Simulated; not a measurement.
# CrS2Li, a composed functional: a self-consistent calculation at fixed positions

Program: an electronic-structure code (development build), plane waves with its own PAW datasets. The cell matches entry 4344371 of the Crystallography Open Database, at 1.043 times its volume per atom.

## Input

Lengths are in Å, energies in eV and positions fractional. Keys for the starting density, mixing and convergence are left out.

```yaml
crystal:
  lattice:
    - [1.752381, 3.035209, 0.0]
    - [-1.752381, 3.035209, 0.0]
    - [0.0, 0.0, 6.104939]
  atoms:
    - { symbol: Cr, position: [0.0, 0.0, 0.0] }
    - { symbol: S, position: [0.3333, 0.3334, 0.2247] }
    - { symbol: S, position: [0.6667, 0.6666, 0.7753] }
    - { symbol: Li, position: [0.0, 0.0, 0.5] }
kpoints:
  mp_grid: { grid: [6, 6, 3], shift: [0.0, 0.0, 0.5] }
magnetization:
  spin_polarized: false
scf:
  occupations: { method: fermi_dirac }
  lower_state_search: "off"
hamiltonian:
  pseudopotentials: { kind: paw }
  xc: { exchange: rpw86, correlation: lyp }
basis:
  ecutwfc: 420
```

## Result

- Free energy: -5445.7240 eV per cell, -1361.4310 eV per atom (its zero depends on the PAW datasets)
- Energy extrapolated to zero smearing: -5445.6227 eV per cell
- Valence electrons: 29
- k-points at the start of the run: 34
- Spin: not polarised

Electrons near each atom are the smooth valence density's integral over a sphere (radii in Å: Cr 1.40, S 1.32, Li 1.40). The spheres may overlap, only waves up to 11 Å⁻¹ are summed, and the values aren't ionic charges.

| Atom | Electrons |
|---|---|
| Cr 1 | 13.34 |
| S 2 | 5.44 |
| S 3 | 5.44 |
| Li 4 | 2.69 |

Long-wave Fourier components of the smooth valence density, as its integral over the cell times exp(-iG·r), in electrons:

| h k l | d, Å | Re | Im |
|---|---|---|---|
| 0 0 1 | 6.105 | 11.5 | 0.00 |
| 0 0 2 | 3.053 | 6.02 | 0.00 |
| 0 1 0 | 3.035 | 8.57 | 0.00 |
| 1 0 0 | 3.035 | 8.57 | 0.00 |
| 1 1 0 | 3.035 | 8.57 | 0.00 |
| 0 1 1 | 2.718 | 2.84 | 0.00 |
| 0 1 -1 | 2.718 | 10.5 | 0.00 |
| 1 0 1 | 2.718 | 2.84 | 0.00 |
| 1 0 -1 | 2.718 | 10.5 | 0.00 |
| 1 1 1 | 2.718 | 10.5 | 0.00 |
| 1 1 -1 | 2.718 | 2.84 | 0.00 |
| 0 1 2 | 2.152 | 9.11 | 0.00 |
| 0 1 -2 | 2.152 | 10.3 | 0.00 |
| 1 0 2 | 2.152 | 9.11 | 0.00 |

This state isn't known to be the ground state.
